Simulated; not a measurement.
# VO, PBE +U: a self-consistent calculation at fixed positions

Program: an electronic-structure code (development build), plane waves with its own PAW datasets. The cell is a known structure type with other elements put in, at an estimated volume. It was generated, and needn't be a real material.

## Input

Lengths are in Å, energies in eV and positions fractional. Keys for the starting density, mixing and convergence are left out.

```yaml
crystal:
  lattice:
    - [0.0, 2.17251042, 2.17251042]
    - [2.17251042, 0.0, 2.17251042]
    - [2.17251042, 2.17251042, 0.0]
  atoms:
    - { symbol: V, position: [0.0, 0.0, 0.0], spin: 3.0 }
    - { symbol: O, position: [0.5, 0.5, 0.5] }
kpoints:
  mp_grid: { grid: [7, 7, 7], shift: [0.0, 0.0, 0.0] }
magnetization:
  spin_polarized: true
scf:
  occupations: { method: fermi_dirac, width: 0.0519 }
hamiltonian:
  pseudopotentials: { kind: paw }
  xc: pbe
  hubbard:
    projectors: all-electron-ortho-atomic
    sites: [{ species: V, l: d, u_eff: 2.65 }]
basis:
  ecutwfc: 420
```

## Result

- Free energy: -3479.1470 eV per cell, -1739.5735 eV per atom (its zero depends on the PAW datasets)
- Energy extrapolated to zero smearing: -3479.1470 eV per cell
- Valence electrons: 19
- k-points at the start of the run: 20
- Spin: collinear
- Total spin moment of the cell: about 3.0 μB

Electrons near each atom are the smooth valence density's integral over a sphere (radii in Å: V 1.40, O 0.95). The spheres may overlap, only waves up to 11 Å⁻¹ are summed, and the values aren't ionic charges. The spin moments are the program's own, from other spheres that don't overlap.

| Atom | Electrons | Spin moment, μB |
|---|---|---|
| V 1 | 12.32 | 2.29 |
| O 2 | 5.77 | 0.07 |

Eigenvalues of the Hubbard occupation matrices (spin up; spin down):

- V 1 3d: 0.15 0.15 0.99 0.99 0.99; 0.04 0.04 0.04 0.12 0.12

Long-wave Fourier components of the smooth valence density, as its integral over the cell times exp(-iG·r), in electrons:

| h k l | d, Å | Re | Im |
|---|---|---|---|
| 0 0 1 | 2.509 | 3.41 | 0.00 |
| 0 1 0 | 2.509 | 3.41 | 0.00 |
| 1 0 0 | 2.509 | 3.41 | 0.00 |
| 1 1 1 | 2.509 | 3.41 | 0.00 |
| 0 1 1 | 2.172 | 9.77 | 0.00 |
| 1 0 1 | 2.172 | 9.77 | 0.00 |
| 1 1 0 | 2.172 | 9.77 | 0.00 |
| 0 1 -1 | 1.536 | 5.90 | 0.00 |
| 1 0 -1 | 1.536 | 5.90 | 0.00 |
| 1 1 2 | 1.536 | 5.90 | 0.00 |
| 1 2 1 | 1.536 | 5.90 | 0.00 |
| 1 -1 0 | 1.536 | 5.90 | 0.00 |
| 2 1 1 | 1.536 | 5.90 | 0.00 |
| 0 1 2 | 1.310 | 1.57 | 0.00 |

This state isn't known to be the ground state.
